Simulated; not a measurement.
# Y2As2O8, PBE: a self-consistent calculation at fixed positions

Program: an electronic-structure code (development build), plane waves with its own PAW datasets. The cell is strained, with displaced atoms. It was generated, and needn't be a real material.

## Input

Lengths are in Å, energies in eV and positions fractional. Keys for the starting density, mixing and convergence are left out.

```yaml
crystal:
  lattice:
    - [-3.422388, 3.499571, 3.027273]
    - [3.612259, -3.614929, 3.362737]
    - [3.409701, 3.602241, -3.154059]
  atoms:
    - { symbol: "Y", position: [0.994941, 0.016572, 0.007722] }
    - { symbol: "Y", position: [0.746664, 0.24328, 0.507696] }
    - { symbol: As, position: [0.517147, 0.513847, 0.006832] }
    - { symbol: As, position: [0.246582, 0.75447, 0.504694] }
    - { symbol: O, position: [0.479799, 0.312015, 0.17419] }
    - { symbol: O, position: [0.060768, 0.384458, 0.32859] }
    - { symbol: O, position: [0.106874, 0.278968, 0.826094] }
    - { symbol: O, position: [0.050799, 0.74285, 0.666437] }
    - { symbol: O, position: [0.267607, 0.952943, 0.335006] }
    - { symbol: O, position: [0.713737, 0.538613, 0.856829] }
    - { symbol: O, position: [0.656699, 0.976051, 0.691197] }
    - { symbol: O, position: [0.713375, 0.883645, 0.188668] }
kpoints:
  mp_grid: { grid: [4, 4, 4], shift: [0.0, 0.5, 0.5] }
magnetization:
  spin_polarized: false
scf:
  occupations: { method: fermi_dirac }
  lower_state_search: "off"
hamiltonian:
  pseudopotentials: { kind: paw }
  xc: pbe
basis:
  ecutwfc: 420
```

## Result

- Free energy: -21955.0060 eV per cell, -1829.5838 eV per atom (its zero depends on the PAW datasets)
- Energy extrapolated to zero smearing: -21955.0060 eV per cell
- Valence electrons: 100
- k-points at the start of the run: 32
- Spin: not polarised

Electrons near each atom are the smooth valence density's integral over a sphere (radii in Å: Y 1.40, As 1.40, O 0.95). The spheres may overlap, only waves up to 11 Å⁻¹ are summed, and the values aren't ionic charges.

| Atom | Electrons |
|---|---|
| Y 1 | 9.19 |
| Y 2 | 9.03 |
| As 3 | 16.03 |
| As 4 | 15.79 |
| O 5 | 5.72 |
| O 6 | 5.73 |
| O 7 | 5.69 |
| O 8 | 5.83 |
| O 9 | 5.73 |
| O 10 | 5.92 |
| O 11 | 5.70 |
| O 12 | 5.76 |

Long-wave Fourier components of the smooth valence density, as the integral over the cell of the density times exp(-iG·r), in electrons:

| h k l | d, Å | Re | Im |
|---|---|---|---|
| 1 -1 0 | 4.994 | 1.50 | 0.10 |
| 0 0 1 | 4.984 | 0.40 | -0.69 |
| 0 1 0 | 4.864 | -1.71 | 3.42 |
| 0 1 -1 | 4.831 | -6.17 | -6.10 |
| 1 0 0 | 4.662 | -1.27 | -1.02 |
| 1 0 -1 | 4.585 | -3.85 | 5.64 |
| 1 -1 1 | 3.549 | 41.6 | -0.92 |
| 1 -1 -1 | 3.506 | 42.0 | 2.62 |
| 1 1 -1 | 3.189 | -0.91 | -4.76 |
| 1 -2 1 | 2.907 | -11.4 | -11.1 |
| 1 -2 0 | 2.902 | -15.1 | 13.0 |
| 0 1 1 | 2.861 | -13.3 | -10.2 |
| 0 1 -2 | 2.840 | -14.0 | 12.8 |
| 1 0 1 | 2.829 | -13.5 | 16.1 |

This state isn't known to be the ground state.
